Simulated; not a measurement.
# B2Na2P4K4, a composed functional: a self-consistent calculation at fixed positions

Program: an electronic-structure code (development build), plane waves with its own PAW datasets. The cell is a known structure type with other elements put in, at an estimated volume, with no exact symmetry. It was generated, and needn't be a real material.

## Input

Lengths are in Å, energies in eV and positions fractional. Keys for the starting density, mixing and convergence are left out.

```yaml
crystal:
  lattice:
    - [0.01594661, 4.93558857, 0.03374888]
    - [6.22488908, -2.44777605, -0.00654403]
    - [-0.07237, 2.39763032, -10.27101113]
  atoms:
    - { symbol: B, position: [0.509853, 0.989722, 0.995858] }
    - { symbol: Na, position: [0.315146, 0.456229, 0.854606] }
    - { symbol: Na, position: [0.71401, 0.542641, 0.125266] }
    - { symbol: P, position: [0.438678, 0.306997, 0.374386] }
    - { symbol: P, position: [0.546375, 0.701124, 0.628377] }
    - { symbol: K, position: [0.020606, 0.849572, 0.820764] }
    - { symbol: K, position: [0.956458, 0.134377, 0.18605] }
    - { symbol: B, position: [0.512379, 0.488721, 0.487002] }
    - { symbol: P, position: [0.330794, 0.767962, 0.079828] }
    - { symbol: P, position: [0.662554, 0.22618, 0.919584] }
    - { symbol: K, position: [0.145882, 0.762638, 0.409967] }
    - { symbol: K, position: [0.853357, 0.249586, 0.581644] }
kpoints:
  mp_grid: { grid: [4, 3, 2], shift: [0.0, 0.0, 0.0] }
magnetization:
  spin_polarized: false
scf:
  occupations: { method: fermi_dirac }
  lower_state_search: "off"
hamiltonian:
  pseudopotentials: { kind: paw }
  xc: { exchange: slater, correlation: none }
basis:
  ecutwfc: 420
```

## Result

- Free energy: -11772.4097 eV per cell, -981.0341 eV per atom (its zero depends on the PAW datasets)
- Energy extrapolated to zero smearing: -11772.4095 eV per cell
- Valence electrons: 80
- k-points at the start of the run: 14
- Spin: not polarised

Electrons near each atom are the smooth valence density's integral over a sphere (radii in Å: B 1.15, Na 1.40, P 1.39, K 1.40). The spheres may overlap, only waves up to 11 Å⁻¹ are summed, and the values aren't ionic charges.

| Atom | Electrons |
|---|---|
| B 1 | 3.39 |
| Na 2 | 8.32 |
| Na 3 | 8.32 |
| P 4 | 4.85 |
| P 5 | 4.42 |
| K 6 | 7.82 |
| K 7 | 7.81 |
| B 8 | 3.09 |
| P 9 | 4.83 |
| P 10 | 4.78 |
| K 11 | 7.83 |
| K 12 | 7.83 |

Long-wave Fourier components of the smooth valence density, as its integral over the cell times exp(-iG·r), in electrons:

| h k l | d, Å | Re | Im |
|---|---|---|---|
| 0 0 1 | 10.287 | 5.54 | 0.17 |
| 0 1 0 | 6.232 | -7.29 | 0.52 |
| 0 1 -1 | 5.353 | 1.63 | 2.15 |
| 0 1 1 | 5.308 | -0.78 | -0.02 |
| 0 0 2 | 5.144 | 3.72 | 0.93 |
| 1 0 0 | 4.503 | 2.37 | 1.30 |
| 1 -1 0 | 4.478 | 2.15 | -0.84 |
| 1 0 1 | 4.473 | 0.15 | -0.09 |
| 1 -1 1 | 4.461 | -1.22 | 0.35 |
| 0 1 -2 | 3.986 | 1.16 | -0.39 |
| 0 1 2 | 3.949 | -6.33 | 0.11 |
| 1 0 -1 | 3.848 | -7.07 | 2.40 |
| 1 -1 -1 | 3.824 | 10.3 | -1.67 |
| 1 -1 2 | 3.792 | -2.94 | 0.15 |

This state isn't known to be the ground state.
